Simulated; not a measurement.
# Ru2Te4, PBE: a self-consistent calculation at fixed positions

Program: an electronic-structure code (development build), plane waves with its own PAW datasets. The cell is a known structure type with other elements put in, then strained and with its atoms displaced. It was generated, and needn't be a real material.

## Input

Lengths are in Å, energies in eV and positions fractional. Keys for the starting density, mixing and convergence are left out.

```yaml
crystal:
  lattice:
    - [6.009412, -0.010888, 0.0905]
    - [-0.012536, 6.893911, -0.052313]
    - [0.050776, -0.025492, 3.334951]
  atoms:
    - { symbol: Ru, position: [0.006336, 0.006211, 0.990999] }
    - { symbol: Ru, position: [0.491414, 0.510146, 0.478327] }
    - { symbol: Te, position: [0.168771, 0.374616, 0.027991] }
    - { symbol: Te, position: [0.8292, 0.630618, 0.010038] }
    - { symbol: Te, position: [0.649712, 0.125895, 0.509603] }
    - { symbol: Te, position: [0.347848, 0.87938, 0.511109] }
kpoints:
  mp_grid: { grid: [3, 3, 5], shift: [0.0, 0.5, 0.5] }
magnetization:
  spin_polarized: false
scf:
  occupations: { method: fermi_dirac }
  lower_state_search: "off"
hamiltonian:
  pseudopotentials: { kind: paw }
  xc: pbe
basis:
  ecutwfc: 420
```

## Result

- Free energy: -39675.7105 eV per cell, -6612.6184 eV per atom (its zero depends on the PAW datasets)
- Energy extrapolated to zero smearing: -39675.6170 eV per cell
- Valence electrons: 96
- k-points at the start of the run: 23
- Spin: not polarised

Electrons near each atom are the smooth valence density's integral over a sphere (radii in Å: Ru 1.40, Te 1.40). The spheres may overlap, only waves up to 11 Å⁻¹ are summed, and the values aren't ionic charges.

| Atom | Electrons |
|---|---|
| Ru 1 | 15.01 |
| Ru 2 | 15.12 |
| Te 3 | 14.18 |
| Te 4 | 14.16 |
| Te 5 | 14.24 |
| Te 6 | 14.27 |

Long-wave Fourier components of the smooth valence density, as its integral over the cell times exp(-iG·r), in electrons:

| h k l | d, Å | Re | Im |
|---|---|---|---|
| 0 1 0 | 6.893 | 0.62 | 0.34 |
| 1 0 0 | 6.007 | -2.72 | -1.35 |
| 1 -1 0 | 4.536 | 8.45 | 1.06 |
| 1 1 0 | 4.521 | 5.43 | -0.91 |
| 0 2 0 | 3.447 | 21.2 | -2.25 |
| 0 0 1 | 3.333 | -0.04 | -1.94 |
| 0 1 -1 | 3.019 | -6.32 | -4.79 |
| 2 0 0 | 3.004 | 3.34 | 0.05 |
| 1 -2 0 | 2.994 | -31.9 | -2.68 |
| 1 2 0 | 2.985 | 30.8 | -1.23 |
| 0 1 1 | 2.983 | -7.59 | 3.81 |
| 1 0 1 | 2.953 | 37.6 | 0.47 |
| 1 0 -1 | 2.878 | 38.4 | 0.27 |
| 2 -1 0 | 2.757 | 24.7 | -1.17 |

This state isn't known to be the ground state.
